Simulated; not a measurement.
# Ag2Sb5, r2SCAN: a self-consistent calculation at fixed positions

Program: an electronic-structure code (development build), plane waves with its own PAW datasets. The cell is a crystal's, with a point defect. It was generated, and needn't be a real material.

## Input

Lengths are in Å, energies in eV and positions fractional. Keys for the starting density, mixing and convergence are left out.

```yaml
crystal:
  lattice:
    - [0.029326, 6.062216, -0.097457]
    - [6.197938, 0.029326, -0.186816]
    - [3.299759, 3.142869, -6.265667]
  atoms:
    - { symbol: Ag, position: [0.464609, 0.48391, 0.018779] }
    - { symbol: Sb, position: [0.016114, 0.942565, 0.045001] }
    - { symbol: Sb, position: [0.613703, 0.563712, 0.319086] }
    - { symbol: Sb, position: [0.413906, 0.889974, 0.745903] }
    - { symbol: Sb, position: [0.092384, 0.104204, 0.293222] }
    - { symbol: Sb, position: [0.871698, 0.423477, 0.706251] }
    - { symbol: Ag, position: [0.254286, 0.737906, 0.489294] }
kpoints:
  mp_grid: { grid: [4, 4, 3], shift: [0.5, 0.5, 0.0] }
magnetization:
  spin_polarized: false
scf:
  occupations: { method: fermi_dirac }
  lower_state_search: "off"
hamiltonian:
  pseudopotentials: { kind: paw }
  xc: r2scan
basis:
  ecutwfc: 500
```

## Result

- Free energy: -47699.7916 eV per cell, -6814.2559 eV per atom (its zero depends on the PAW datasets)
- Energy extrapolated to zero smearing: -47699.7247 eV per cell
- Valence electrons: 113
- k-points at the start of the run: 24
- Spin: not polarised

Electrons near each atom are the smooth valence density's integral over a sphere (radii in Å: Ag 1.40, Sb 1.40). The spheres may overlap, only waves up to 11 Å⁻¹ are summed, and the values aren't ionic charges.

| Atom | Electrons |
|---|---|
| Ag 1 | 18.15 |
| Sb 2 | 13.16 |
| Sb 3 | 13.07 |
| Sb 4 | 13.05 |
| Sb 5 | 13.14 |
| Sb 6 | 13.00 |
| Ag 7 | 18.34 |

Long-wave Fourier components of the smooth valence density, as its integral over the cell times exp(-iG·r), in electrons:

| h k l | d, Å | Re | Im |
|---|---|---|---|
| 0 0 1 | 6.113 | -0.41 | -5.57 |
| 0 1 1 | 5.661 | -2.26 | -14.1 |
| 1 0 1 | 5.499 | -7.99 | 2.46 |
| 0 1 0 | 5.393 | -9.16 | 18.6 |
| 1 0 0 | 5.363 | -5.37 | -17.5 |
| 1 1 1 | 4.348 | 10.4 | -3.45 |
| 1 -1 0 | 4.312 | 10.1 | -6.09 |
| 1 1 2 | 3.657 | 44.3 | 39.8 |
| 1 -1 -1 | 3.557 | 34.0 | 38.4 |
| 0 1 2 | 3.502 | -9.91 | 15.0 |
| 1 -1 1 | 3.492 | 30.7 | -42.0 |
| 1 1 0 | 3.439 | 37.9 | -29.0 |
| 1 0 2 | 3.432 | -2.92 | -24.6 |
| 1 0 -1 | 3.333 | -1.71 | 10.7 |

This state isn't known to be the ground state.
